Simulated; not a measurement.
# B6Ir4Zr3, a composed functional: a self-consistent calculation at fixed positions

Program: an electronic-structure code (development build), plane waves with its own PAW datasets. The cell is a known structure type with other elements put in, at an estimated volume. It was generated, and needn't be a real material.

## Input

Lengths are in Å, energies in eV and positions fractional. Keys for the starting density, mixing and convergence are left out.

```yaml
crystal:
  lattice:
    - [1.633652, 2.829557, 0.0]
    - [-1.633652, 2.829557, 0.0]
    - [0.0, -1.886375, 16.075872]
  atoms:
    - { symbol: B, position: [0.0, 0.0, 0.0] }
    - { symbol: Ir, position: [0.5362, 0.5362, 0.6086] }
    - { symbol: B, position: [0.3871, 0.3871, 0.1613] }
    - { symbol: Zr, position: [0.9173, 0.9173, 0.7519] }
    - { symbol: B, position: [0.2194, 0.2194, 0.6582] }
    - { symbol: Ir, position: [0.4474, 0.4474, 0.3422] }
    - { symbol: B, position: [0.6091, 0.6091, 0.8273] }
    - { symbol: B, position: [0.4976, 0.4976, 0.4928] }
    - { symbol: Ir, position: [0.0731, 0.0731, 0.2193] }
    - { symbol: B, position: [0.112, 0.112, 0.336] }
    - { symbol: Ir, position: [0.1545, 0.1545, 0.4635] }
    - { symbol: Zr, position: [0.3047, 0.3047, 0.9141] }
    - { symbol: Zr, position: [0.6925, 0.6925, 0.0775] }
kpoints:
  mp_grid: { grid: [6, 6, 2], shift: [0.0, 0.0, 0.5] }
magnetization:
  spin_polarized: false
scf:
  occupations: { method: fermi_dirac }
  lower_state_search: "off"
hamiltonian:
  pseudopotentials: { kind: paw }
  xc: { exchange: r2scan, correlation: pbe }
basis:
  ecutwfc: 500
```

## Result

- Free energy: -61310.8394 eV per cell, -4716.2184 eV per atom (its zero depends on the PAW datasets)
- Energy extrapolated to zero smearing: -61310.7432 eV per cell
- Valence electrons: 122
- k-points at the start of the run: 21
- Spin: not polarised

Electrons near each atom are the smooth valence density's integral over a sphere (radii in Å: B 1.15, Ir 1.40, Zr 1.40). The spheres may overlap, only waves up to 11 Å⁻¹ are summed, and the values aren't ionic charges.

| Atom | Electrons |
|---|---|
| B 1 | 3.20 |
| Ir 2 | 16.69 |
| B 3 | 3.42 |
| Zr 4 | 10.54 |
| B 5 | 3.48 |
| Ir 6 | 16.98 |
| B 7 | 3.23 |
| B 8 | 4.30 |
| Ir 9 | 16.70 |
| B 10 | 4.81 |
| Ir 11 | 16.86 |
| Zr 12 | 10.46 |
| Zr 13 | 10.62 |

Long-wave Fourier components of the smooth valence density, as its integral over the cell times exp(-iG·r), in electrons:

| h k l | d, Å | Re | Im |
|---|---|---|---|
| 0 0 1 | 16.076 | -14.7 | -11.4 |
| 0 0 2 | 8.038 | -2.84 | 0.89 |
| 0 0 3 | 5.359 | 2.01 | 3.18 |
| 0 0 4 | 4.019 | -3.15 | 3.07 |
| 0 0 5 | 3.215 | 2.22 | -3.45 |
| 0 1 0 | 2.825 | -4.09 | -12.3 |
| 1 0 0 | 2.825 | -4.09 | -12.3 |
| 1 1 -1 | 2.825 | -4.09 | 12.3 |
| 0 1 -1 | 2.810 | 14.6 | 11.7 |
| 1 0 -1 | 2.810 | 14.6 | 11.7 |
| 1 1 0 | 2.810 | 14.6 | -11.7 |
| 0 1 1 | 2.755 | -2.35 | 4.16 |
| 1 0 1 | 2.755 | -2.35 | 4.16 |
| 1 1 -2 | 2.755 | -2.35 | -4.17 |

This state isn't known to be the ground state.
